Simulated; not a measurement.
# Os2F6, r2SCAN with spin-orbit coupling: a self-consistent calculation at fixed positions

Program: an electronic-structure code (development build), plane waves with its own PAW datasets. The cell is a known structure type with other elements put in, then strained and with its atoms displaced. It was generated, and needn't be a real material.

## Input

Lengths are in Å, energies in eV and positions fractional. Keys for the starting density, mixing and convergence are left out.

```yaml
crystal:
  lattice:
    - [-0.245953, -2.733421, 4.105686]
    - [2.335348, -1.716539, -4.334832]
    - [2.935117, 1.879861, 4.122041]
  atoms:
    - { symbol: Os, position: [0.029599, 0.061075, 0.042379], spin: 2, spin_axis: [-0.06748, 0.20767, 0.97587] }
    - { symbol: Os, position: [0.546442, 0.522274, 0.512698], spin: 2, spin_axis: [-0.06748, 0.20767, 0.97587] }
    - { symbol: F, position: [0.43522, 0.901298, 0.703702] }
    - { symbol: F, position: [0.072639, 0.218095, 0.705894] }
    - { symbol: F, position: [0.808519, 0.641957, 0.738376] }
    - { symbol: F, position: [0.649868, 0.092524, 0.216265] }
    - { symbol: F, position: [0.89327, 0.751161, 0.236417] }
    - { symbol: F, position: [0.254543, 0.382643, 0.240902] }
kpoints:
  mp_grid: { grid: [5, 5, 4], shift: [0.0, 0.5, 0.0] }
magnetization:
  noncollinear: true
  spin_orbit: true
scf:
  occupations: { method: fermi_dirac }
hamiltonian:
  pseudopotentials: { kind: paw_fr }
  xc: r2scan
basis:
  ecutwfc: 500
```

## Result

- Free energy: -27592.4158 eV per cell, -3449.0520 eV per atom (its zero depends on the PAW datasets)
- Energy extrapolated to zero smearing: -27592.3617 eV per cell
- Valence electrons: 74
- k-points at the start of the run: 100
- Spin: spinor wavefunctions
- Total spin moment of the cell: about (-0.1, 0.3, 1.2) μB

Electrons near each atom are the smooth valence density's integral over a sphere (radii in Å: Os 1.40, F 0.96). The spheres may overlap, only waves up to 11 Å⁻¹ are summed, and the values aren't ionic charges. The spin moments are the program's own, under a smooth weight round each atom that overlaps its neighbours', so an atom can show some of a neighbour's spin and they needn't add up to the total.

| Atom | Electrons | Spin moment (x, y, z), μB |
|---|---|---|
| Os 1 | 16.67 | -0.06, 0.17, 0.78 |
| Os 2 | 15.23 | -0.02, 0.00, 0.04 |
| F 3 | 6.75 | 0.00, 0.01, 0.04 |
| F 4 | 6.68 | 0.00, 0.00, 0.03 |
| F 5 | 6.92 | -0.01, 0.02, 0.10 |
| F 6 | 6.88 | 0.00, 0.03, 0.13 |
| F 7 | 6.77 | -0.01, 0.01, 0.06 |
| F 8 | 7.25 | -0.03, 0.07, 0.33 |

Long-wave Fourier components of the smooth valence density, as its integral over the cell times exp(-iG·r), in electrons:

| h k l | d, Å | Re | Im |
|---|---|---|---|
| 0 0 1 | 4.562 | -2.28 | -2.36 |
| 1 -1 1 | 4.178 | 0.97 | -0.73 |
| 0 1 0 | 4.104 | 2.33 | -1.62 |
| 1 0 0 | 4.099 | 3.35 | 4.46 |
| 0 1 -1 | 3.839 | 24.6 | -3.61 |
| 1 -1 0 | 3.774 | 24.2 | 3.01 |
| 1 0 1 | 3.407 | 19.8 | -5.10 |
| 1 0 -1 | 2.785 | 14.7 | -0.17 |
| 1 -1 2 | 2.668 | 14.3 | -4.64 |
| 0 1 1 | 2.608 | 10.2 | -5.24 |
| 1 -2 1 | 2.606 | 3.22 | 1.29 |
| 2 -1 1 | 2.456 | -1.32 | -3.47 |
| 1 1 0 | 2.443 | -1.85 | -4.97 |
| 0 1 -2 | 2.408 | -0.33 | 3.20 |

This state isn't known to be the ground state.
